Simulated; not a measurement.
# Cl, PBE: a self-consistent calculation at fixed positions

Program: an electronic-structure code (development build), plane waves with its own PAW datasets. The system is an isolated atom, molecule or cluster in a periodic box.

## Input

Lengths are in Å, energies in eV and positions fractional. Keys for the starting density, mixing and convergence are left out.

```yaml
crystal:
  lattice:
    - [10.441318, 0.0, 0.0]
    - [0.0, 10.529034, 0.0]
    - [0.0, 0.0, 10.185547]
  atoms:
    - { symbol: Cl, position: [0.5, 0.5, 0.5], spin: 1.0 }
kpoints:
  mp_grid: { grid: [1, 1, 1], shift: [0.0, 0.0, 0.0] }
magnetization:
  spin_polarized: true
scf:
  occupations: { method: gaussian, width: 0.1533 }
hamiltonian:
  pseudopotentials: { kind: paw }
  xc: pbe
basis:
  ecutwfc: 420
```

## Result

- Free energy: -1078.0274 eV per cell, -1078.0274 eV per atom (its zero depends on the PAW datasets)
- Energy extrapolated to zero smearing: -1077.9683 eV per cell
- Valence electrons: 7
- k-points at the start of the run: 1
- Spin: collinear
- Total spin moment of the cell: about 1.0 μB

Electrons near each atom are the smooth valence density's integral over a sphere (radii in Å: Cl 1.28). The spheres may overlap, only waves up to 11 Å⁻¹ are summed, and the values aren't ionic charges. The spin moments are the program's own, from other spheres that don't overlap.

| Atom | Electrons | Spin moment, μB |
|---|---|---|
| Cl 1 | 5.82 | 1.00 |

Long-wave Fourier components of the smooth valence density, as its integral over the cell times exp(-iG·r), in electrons:

| h k l | d, Å | Re | Im |
|---|---|---|---|
| 0 1 0 | 10.529 | -6.58 | 0.00 |
| 1 0 0 | 10.441 | -6.58 | 0.00 |
| 0 0 1 | 10.185 | -6.56 | 0.00 |
| 1 1 0 | 7.414 | 6.19 | 0.00 |
| 1 -1 0 | 7.414 | 6.19 | 0.00 |
| 0 1 1 | 7.321 | 6.17 | 0.00 |
| 0 1 -1 | 7.321 | 6.17 | 0.00 |
| 1 0 1 | 7.291 | 6.16 | 0.00 |
| 1 0 -1 | 7.291 | 6.16 | 0.00 |
| 1 1 1 | 5.994 | -5.80 | 0.00 |
| 1 1 -1 | 5.994 | -5.80 | 0.00 |
| 1 -1 1 | 5.994 | -5.80 | 0.00 |
| 1 -1 -1 | 5.994 | -5.80 | 0.00 |
| 0 2 0 | 5.264 | 5.49 | 0.00 |

This state isn't known to be the ground state.
